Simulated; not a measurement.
# HoAs2Co4, PBE: a self-consistent calculation at fixed positions

Program: an electronic-structure code (development build), plane waves with its own PAW datasets. The cell is a known structure type with other elements put in, then strained and with its atoms displaced. It was generated, and needn't be a real material.

## Input

Lengths are in Å, energies in eV and positions fractional. Keys for the starting density, mixing and convergence are left out.

```yaml
crystal:
  lattice:
    - [1.971635, 3.506586, 0.027416]
    - [-2.021097, 3.535143, 0.044033]
    - [-0.01442, -2.270518, 7.454327]
  atoms:
    - { symbol: Ho, position: [0.008806, 0.973389, 0.980593], spin: 4.0 }
    - { symbol: As, position: [0.24347, 0.282227, 0.741945], spin: 0.0 }
    - { symbol: As, position: [0.784682, 0.76643, 0.275046], spin: 0.0 }
    - { symbol: Co, position: [0.134966, 0.130818, 0.443793], spin: 3.0 }
    - { symbol: Co, position: [0.889825, 0.890593, 0.564379], spin: 3.0 }
    - { symbol: Co, position: [0.44798, 0.411083, 0.306005], spin: 3.0 }
    - { symbol: Co, position: [0.544622, 0.587561, 0.691989], spin: 3.0 }
kpoints:
  mp_grid: { grid: [5, 5, 3], shift: [0.5, 0.0, 0.0] }
magnetization:
  spin_polarized: true
scf:
  occupations: { method: fermi_dirac }
hamiltonian:
  pseudopotentials: { kind: paw }
  xc: pbe
basis:
  ecutwfc: 420
```

## Result

- Free energy: -41537.9203 eV per cell, -5933.9886 eV per atom (its zero depends on the PAW datasets)
- Energy extrapolated to zero smearing: -41537.7424 eV per cell
- Valence electrons: 119
- k-points at the start of the run: 38
- Spin: collinear
- Total spin moment of the cell: about 5.9 μB

Electrons near each atom are the smooth valence density's integral over a sphere (radii in Å: Ho 1.40, As 1.40, Co 1.39). The spheres may overlap, only waves up to 11 Å⁻¹ are summed, and the values aren't ionic charges. The spin moments are the program's own, from other spheres that don't overlap.

| Atom | Electrons | Spin moment, μB |
|---|---|---|
| Ho 1 | 18.85 | 3.55 |
| As 2 | 14.59 | -0.01 |
| As 3 | 14.65 | -0.01 |
| Co 4 | 17.08 | 0.91 |
| Co 5 | 17.18 | 0.92 |
| Co 6 | 16.98 | 0.13 |
| Co 7 | 17.00 | 0.38 |

Long-wave Fourier components of the smooth valence density, as its integral over the cell times exp(-iG·r), in electrons:

| h k l | d, Å | Re | Im |
|---|---|---|---|
| 0 0 1 | 7.477 | -25.0 | 3.19 |
| 0 0 2 | 3.738 | -8.07 | 4.83 |
| 1 1 -1 | 3.467 | -1.36 | -1.84 |
| 0 1 0 | 3.461 | 10.1 | 1.21 |
| 1 0 0 | 3.413 | 11.0 | -3.17 |
| 1 1 0 | 3.378 | 12.3 | 7.13 |
| 0 1 -1 | 3.320 | 3.13 | 3.18 |
| 1 0 -1 | 3.296 | -1.75 | -0.97 |
| 0 1 1 | 2.989 | 4.19 | 1.85 |
| 1 1 -2 | 2.954 | 16.6 | -2.88 |
| 1 0 1 | 2.944 | 10.8 | 0.58 |
| 1 1 1 | 2.797 | 17.7 | 4.10 |
| 0 1 -2 | 2.734 | 26.0 | -1.26 |
| 1 0 -2 | 2.732 | 27.2 | -3.58 |

This state isn't known to be the ground state. An open f shell has many self-consistent states, and a run often ends in a higher one.
